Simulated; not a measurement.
# Gd2NiC5Ba, a composed functional: a self-consistent calculation at fixed positions

Program: an electronic-structure code (development build), plane waves with its own PAW datasets. The cell is a known structure type with other elements put in, at an estimated volume. It was generated, and needn't be a real material.

## Input

Lengths are in Å, energies in eV and positions fractional. Keys for the starting density, mixing and convergence are left out.

```yaml
crystal:
  lattice:
    - [0.0, 5.820091, 0.0]
    - [3.775065, 0.0, 0.0]
    - [1.887532, 2.910045, -5.730578]
  atoms:
    - { symbol: Gd, position: [0.2028, 0.2028, 0.5944] }
    - { symbol: Gd, position: [0.7972, 0.7972, 0.4056] }
    - { symbol: Ni, position: [0.0, 0.5, 0.0] }
    - { symbol: C, position: [0.3876, 0.6469, 0.7062] }
    - { symbol: C, position: [0.9062, 0.6469, 0.7062] }
    - { symbol: C, position: [0.6124, 0.3531, 0.2938] }
    - { symbol: C, position: [0.0938, 0.3531, 0.2938] }
    - { symbol: C, position: [0.0, 0.0, 0.0] }
    - { symbol: Ba, position: [0.5, 0.0, 0.0] }
kpoints:
  mp_grid: { grid: [4, 5, 3], shift: [0.0, 0.5, 0.5] }
magnetization:
  spin_polarized: false
scf:
  occupations: { method: gaussian, width: 0.2271 }
  lower_state_search: "off"
hamiltonian:
  pseudopotentials: { kind: paw }
  xc: { exchange: { slater: 0.41, b88: 0.59 }, correlation: pbe }
basis:
  ecutwfc: 420
```

## Result

- Free energy: -31353.4753 eV per cell, -3483.7195 eV per atom (its zero depends on the PAW datasets)
- Energy extrapolated to zero smearing: -31353.0014 eV per cell
- Valence electrons: 84
- k-points at the start of the run: 31
- Spin: not polarised

Electrons near each atom are the smooth valence density's integral over a sphere (radii in Å: Gd 1.40, Ni 1.38, C 1.06, Ba 1.40). The spheres may overlap, only waves up to 11 Å⁻¹ are summed, and the values aren't ionic charges.

| Atom | Electrons |
|---|---|
| Gd 1 | 16.29 |
| Gd 2 | 16.29 |
| Ni 3 | 18.41 |
| C 4 | 3.46 |
| C 5 | 3.46 |
| C 6 | 3.46 |
| C 7 | 3.46 |
| C 8 | 3.71 |
| Ba 9 | 7.45 |

Long-wave Fourier components of the smooth valence density, as its integral over the cell times exp(-iG·r), in electrons:

| h k l | d, Å | Re | Im |
|---|---|---|---|
| 0 0 1 | 5.731 | -1.90 | 0.00 |
| 1 0 0 | 5.189 | 21.8 | 0.00 |
| 1 0 1 | 5.189 | 21.8 | 0.00 |
| 0 1 0 | 3.586 | -6.76 | 0.00 |
| 0 1 1 | 3.586 | -6.76 | 0.00 |
| 1 0 -1 | 3.194 | -5.20 | 0.00 |
| 1 0 2 | 3.194 | -5.20 | 0.00 |
| 1 1 1 | 3.167 | 6.31 | 0.00 |
| 1 -1 0 | 3.167 | 6.31 | 0.00 |
| 2 0 1 | 2.910 | 30.3 | 0.00 |
| 0 0 2 | 2.865 | 18.6 | 0.00 |
| 1 1 0 | 2.772 | -29.9 | 0.00 |
| 1 -1 -1 | 2.772 | -29.9 | 0.00 |
| 1 1 2 | 2.772 | -29.9 | 0.00 |

This state isn't known to be the ground state.
